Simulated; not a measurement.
# PtI, a composed functional: a self-consistent calculation at fixed positions

Program: an electronic-structure code (development build), plane waves with its own PAW datasets. The cell is a known structure type with other elements put in, then strained and with its atoms displaced. It was generated, and needn't be a real material.

## Input

Lengths are in Å, energies in eV and positions fractional. Keys for the starting density, mixing and convergence are left out.

```yaml
crystal:
  lattice:
    - [3.518876, -0.033639, 0.03526]
    - [-0.033639, 3.571752, 0.018641]
    - [0.048271, 0.025519, 4.861099]
  atoms:
    - { symbol: Pt, position: [0.519857, 0.433039, 0.473433] }
    - { symbol: I, position: [0.98673, 0.10629, 0.042031] }
kpoints:
  mp_grid: { grid: [5, 5, 4], shift: [0.5, 0.0, 0.0] }
magnetization:
  spin_polarized: false
scf:
  occupations: { method: fermi_dirac, width: 0.0439 }
  lower_state_search: "off"
hamiltonian:
  pseudopotentials: { kind: paw }
  xc: { exchange: { b88: 0.37, rpw86: 0.63 }, correlation: lyp }
basis:
  ecutwfc: 420
```

## Result

- Free energy: -20121.2623 eV per cell, -10060.6312 eV per atom (its zero depends on the PAW datasets)
- Energy extrapolated to zero smearing: -20121.2510 eV per cell
- Valence electrons: 35
- k-points at the start of the run: 51
- Spin: not polarised

Electrons near each atom are the smooth valence density's integral over a sphere (radii in Å: Pt 1.40, I 1.40). The spheres may overlap, only waves up to 11 Å⁻¹ are summed, and the values aren't ionic charges.

| Atom | Electrons |
|---|---|
| Pt 1 | 16.56 |
| I 2 | 14.93 |

Long-wave Fourier components of the smooth valence density, as its integral over the cell times exp(-iG·r), in electrons:

| h k l | d, Å | Re | Im |
|---|---|---|---|
| 0 0 1 | 4.860 | -1.40 | -5.98 |
| 0 1 0 | 3.571 | -2.35 | -12.2 |
| 1 0 0 | 3.518 | -0.92 | 2.50 |
| 0 1 1 | 2.893 | 14.5 | -1.96 |
| 1 0 1 | 2.877 | 20.0 | -1.29 |
| 0 1 -1 | 2.863 | 18.8 | -1.18 |
| 1 0 -1 | 2.823 | 18.8 | 0.27 |
| 1 -1 0 | 2.530 | 14.0 | 1.10 |
| 1 1 0 | 2.482 | 15.4 | -2.02 |
| 0 0 2 | 2.430 | 15.3 | -1.28 |
| 1 -1 1 | 2.251 | -0.57 | 6.37 |
| 1 -1 -1 | 2.238 | -1.86 | 11.4 |
| 1 1 1 | 2.230 | -1.93 | -9.03 |
| 1 1 -1 | 2.192 | -0.49 | -3.22 |

This state isn't known to be the ground state.
